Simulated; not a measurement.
# TbHCu3, PBE +U: a self-consistent calculation at fixed positions

Program: an electronic-structure code (development build), plane waves with its own PAW datasets. The cell is a known structure type with other elements put in, at an estimated volume. It was generated, and needn't be a real material.

## Input

Lengths are in Å, energies in eV and positions fractional. Keys for the starting density, mixing and convergence are left out.

```yaml
crystal:
  lattice:
    - [4.04359852, 0.0, 0.0]
    - [0.0, 4.04359852, 0.0]
    - [0.0, 0.0, 4.04359852]
  atoms:
    - { symbol: Tb, position: [0.0, 0.0, 0.0] }
    - { symbol: H, position: [0.5, 0.5, 0.5] }
    - { symbol: Cu, position: [0.0, 0.5, 0.5] }
    - { symbol: Cu, position: [0.5, 0.0, 0.5] }
    - { symbol: Cu, position: [0.5, 0.5, 0.0] }
kpoints:
  mp_grid: { grid: [5, 5, 5], shift: [0.5, 0.5, 0.5] }
magnetization:
  spin_polarized: true
scf:
  occupations: { method: fermi_dirac }
hamiltonian:
  pseudopotentials: { kind: paw }
  xc: pbe
  hubbard:
    projectors: all-electron-ortho-atomic
    sites:
      - { species: Cu, l: d, u_eff: 4.41 }
      - { species: Tb, l: f, u_eff: 5.04 }
basis:
  ecutwfc: 420
```

## Result

- Free energy: -29831.8503 eV per cell, -5966.3701 eV per atom (its zero depends on the PAW datasets)
- Energy extrapolated to zero smearing: -29831.7949 eV per cell
- Valence electrons: 77
- k-points at the start of the run: 63 (the crystal's symmetry wasn't imposed)
- Spin: collinear
- Total spin moment of the cell: about 6.6 μB

Electrons near each atom are the smooth valence density's integral over a sphere (radii in Å: Tb 1.40, H 0.66, Cu 1.40). The spheres may overlap, only waves up to 11 Å⁻¹ are summed, and the values aren't ionic charges. The spin moments are the program's own, from other spheres that don't overlap.

| Atom | Electrons | Spin moment, μB |
|---|---|---|
| Tb 1 | 16.63 | 6.15 |
| H 2 | 0.52 | 0.00 |
| Cu 3 | 18.50 | 0.02 |
| Cu 4 | 18.50 | 0.02 |
| Cu 5 | 18.50 | 0.02 |

Long-wave Fourier components of the smooth valence density, as its integral over the cell times exp(-iG·r), in electrons:

| h k l | d, Å | Re | Im |
|---|---|---|---|
| 0 0 1 | 4.044 | -3.10 | 0.00 |
| 0 1 0 | 4.044 | -3.10 | 0.00 |
| 1 0 0 | 4.044 | -3.10 | 0.00 |
| 0 1 1 | 2.859 | -2.69 | 0.00 |
| 0 1 -1 | 2.859 | -2.69 | 0.00 |
| 1 0 1 | 2.859 | -2.68 | 0.00 |
| 1 0 -1 | 2.859 | -2.68 | 0.00 |
| 1 1 0 | 2.859 | -2.68 | 0.00 |
| 1 -1 0 | 2.859 | -2.68 | 0.00 |
| 1 1 1 | 2.335 | 46.8 | 0.00 |
| 1 1 -1 | 2.335 | 46.8 | 0.00 |
| 1 -1 1 | 2.335 | 46.8 | 0.00 |
| 1 -1 -1 | 2.335 | 46.8 | 0.00 |
| 0 0 2 | 2.022 | 42.5 | 0.00 |

This state isn't known to be the ground state. An open f shell has many self-consistent states, and a run often ends in a higher one.
